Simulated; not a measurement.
# Ge8Ca4Be8, r2SCAN: a self-consistent calculation at fixed positions

Program: an electronic-structure code (development build), plane waves with its own PAW datasets. The cell is strained, with displaced atoms. It was generated, and needn't be a real material.

## Input

Lengths are in Å, energies in eV and positions fractional. Keys for the starting density, mixing and convergence are left out.

```yaml
crystal:
  lattice:
    - [8.183656, -0.149427, -0.183287]
    - [-0.074714, 3.996169, -0.031115]
    - [-0.226146, -0.076782, 9.965266]
  atoms:
    - { symbol: Ge, position: [0.122969, 0.247999, 0.361369] }
    - { symbol: Ge, position: [0.630838, 0.259975, 0.376685] }
    - { symbol: Ge, position: [0.362386, 0.726451, 0.644473] }
    - { symbol: Ge, position: [0.879243, 0.77337, 0.62207] }
    - { symbol: Ca, position: [0.124318, 0.264709, 0.752194] }
    - { symbol: Ca, position: [0.636131, 0.262522, 0.742364] }
    - { symbol: Ca, position: [0.381541, 0.735568, 0.233748] }
    - { symbol: Ca, position: [0.85067, 0.739817, 0.258785] }
    - { symbol: Be, position: [0.104481, 0.226019, 0.090308] }
    - { symbol: Be, position: [0.630892, 0.218147, 0.09457] }
    - { symbol: Be, position: [0.353592, 0.790876, 0.890434] }
    - { symbol: Be, position: [0.862273, 0.788583, 0.914928] }
    - { symbol: Ge, position: [0.393539, 0.240255, 0.99957] }
    - { symbol: Ge, position: [0.885277, 0.261809, 0.012642] }
    - { symbol: Ge, position: [0.117131, 0.697962, 0.994948] }
    - { symbol: Ge, position: [0.624845, 0.754444, 0.009707] }
    - { symbol: Be, position: [0.38043, 0.237381, 0.49631] }
    - { symbol: Be, position: [0.868192, 0.252855, 0.494344] }
    - { symbol: Be, position: [0.130559, 0.765588, 0.508945] }
    - { symbol: Be, position: [0.613753, 0.771416, 0.511723] }
kpoints:
  mp_grid: { grid: [3, 5, 2], shift: [0.0, 0.0, 0.5] }
magnetization:
  spin_polarized: false
scf:
  occupations: { method: fermi_dirac }
  lower_state_search: "off"
hamiltonian:
  pseudopotentials: { kind: paw }
  xc: r2scan
basis:
  ecutwfc: 500
```

## Result

- Free energy: -42458.6742 eV per cell, -2122.9337 eV per atom (its zero depends on the PAW datasets)
- Energy extrapolated to zero smearing: -42458.6004 eV per cell
- Valence electrons: 168
- k-points at the start of the run: 15
- Spin: not polarised

Electrons near each atom are the smooth valence density's integral over a sphere (radii in Å: Ge 1.40, Ca 1.40, Be 1.31). The spheres may overlap, only waves up to 11 Å⁻¹ are summed, and the values aren't ionic charges.

| Atom | Electrons |
|---|---|
| Ge 1 | 13.00 |
| Ge 2 | 13.17 |
| Ge 3 | 13.10 |
| Ge 4 | 13.14 |
| Ca 5 | 8.49 |
| Ca 6 | 8.46 |
| Ca 7 | 8.47 |
| Ca 8 | 8.49 |
| Be 9 | 2.42 |
| Be 10 | 2.41 |
| Be 11 | 2.16 |
| Be 12 | 2.22 |
| Ge 13 | 13.25 |
| Ge 14 | 13.48 |
| Ge 15 | 13.36 |
| Ge 16 | 13.31 |
| Be 17 | 1.72 |
| Be 18 | 1.92 |
| Be 19 | 1.80 |
| Be 20 | 1.80 |

Long-wave Fourier components of the smooth valence density, as its integral over the cell times exp(-iG·r), in electrons:

| h k l | d, Å | Re | Im |
|---|---|---|---|
| 0 0 1 | 9.957 | 16.3 | -0.93 |
| 1 0 0 | 8.173 | 0.74 | 2.21 |
| 1 0 -1 | 6.463 | -5.14 | -2.03 |
| 1 0 1 | 6.181 | 2.44 | -0.97 |
| 0 0 2 | 4.978 | 19.7 | -3.76 |
| 1 0 -2 | 4.340 | 0.34 | 2.22 |
| 1 0 2 | 4.168 | 2.08 | 4.92 |
| 2 0 0 | 4.087 | 0.77 | -0.78 |
| 0 1 0 | 3.994 | -5.04 | -0.83 |
| 2 0 -1 | 3.842 | 13.6 | 0.91 |
| 0 1 -1 | 3.728 | 5.86 | 0.19 |
| 2 0 1 | 3.721 | -1.55 | 0.02 |
| 0 1 1 | 3.685 | -11.2 | 0.48 |
| 1 -1 0 | 3.643 | -1.73 | 4.03 |

This state isn't known to be the ground state.
